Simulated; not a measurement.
# Al2H6, r2SCAN: a self-consistent calculation at fixed positions

Program: an electronic-structure code (development build), plane waves with its own PAW datasets. The cell is strained, with displaced atoms. It was generated, and needn't be a real material.

## Input

Lengths are in Å, energies in eV and positions fractional. Keys for the starting density, mixing and convergence are left out.

```yaml
crystal:
  lattice:
    - [2.163657, 3.759579, -0.085786]
    - [-2.194952, 3.777647, -0.099738]
    - [0.02279, -2.607287, 3.917265]
  atoms:
    - { symbol: Al, position: [0.995312, 0.997194, 0.006153] }
    - { symbol: Al, position: [0.489468, 0.514453, 0.501779] }
    - { symbol: H, position: [0.878524, 0.634257, 0.776446] }
    - { symbol: H, position: [0.24814, 0.877832, 0.758672] }
    - { symbol: H, position: [0.631816, 0.264036, 0.77055] }
    - { symbol: H, position: [0.127775, 0.393777, 0.244871] }
    - { symbol: H, position: [0.774677, 0.113227, 0.264434] }
    - { symbol: H, position: [0.372403, 0.762986, 0.254294] }
kpoints:
  mp_grid: { grid: [5, 5, 5], shift: [0.0, 0.5, 0.0] }
magnetization:
  spin_polarized: false
scf:
  occupations: { method: fermi_dirac }
  lower_state_search: "off"
hamiltonian:
  pseudopotentials: { kind: paw }
  xc: r2scan
basis:
  ecutwfc: 500
```

## Result

- Free energy: -1176.8168 eV per cell, -147.1021 eV per atom (its zero depends on the PAW datasets)
- Energy extrapolated to zero smearing: -1176.8168 eV per cell
- Valence electrons: 12
- k-points at the start of the run: 63
- Spin: not polarised

Electrons near each atom are the smooth valence density's integral over a sphere (radii in Å: Al 1.40, H 0.66). The spheres may overlap, only waves up to 11 Å⁻¹ are summed, and the values aren't ionic charges.

| Atom | Electrons |
|---|---|
| Al 1 | 2.69 |
| Al 2 | 2.57 |
| H 3 | 0.80 |
| H 4 | 0.77 |
| H 5 | 0.76 |
| H 6 | 0.79 |
| H 7 | 0.76 |
| H 8 | 0.77 |

Long-wave Fourier components of the smooth valence density, as its integral over the cell times exp(-iG·r), in electrons:

| h k l | d, Å | Re | Im |
|---|---|---|---|
| 0 0 1 | 3.852 | 0.24 | -0.03 |
| 1 1 -1 | 3.633 | -0.16 | 0.03 |
| 0 1 0 | 3.566 | 0.03 | 0.24 |
| 1 0 0 | 3.555 | 0.18 | -0.06 |
| 0 1 -1 | 3.211 | 1.62 | 0.08 |
| 1 0 -1 | 3.179 | 1.87 | 0.23 |
| 1 1 0 | 3.086 | 1.74 | 0.05 |
| 1 1 -2 | 2.348 | -0.47 | -0.09 |
| 1 0 1 | 2.270 | -0.59 | 0.03 |
| 0 1 1 | 2.264 | -0.62 | 0.01 |
| 1 2 -1 | 2.183 | -1.59 | 0.20 |
| 1 -1 0 | 2.179 | -1.65 | 0.03 |
| 2 1 -1 | 2.168 | -1.89 | 0.14 |
| 0 1 -2 | 1.999 | 0.00 | -0.10 |

This state isn't known to be the ground state.
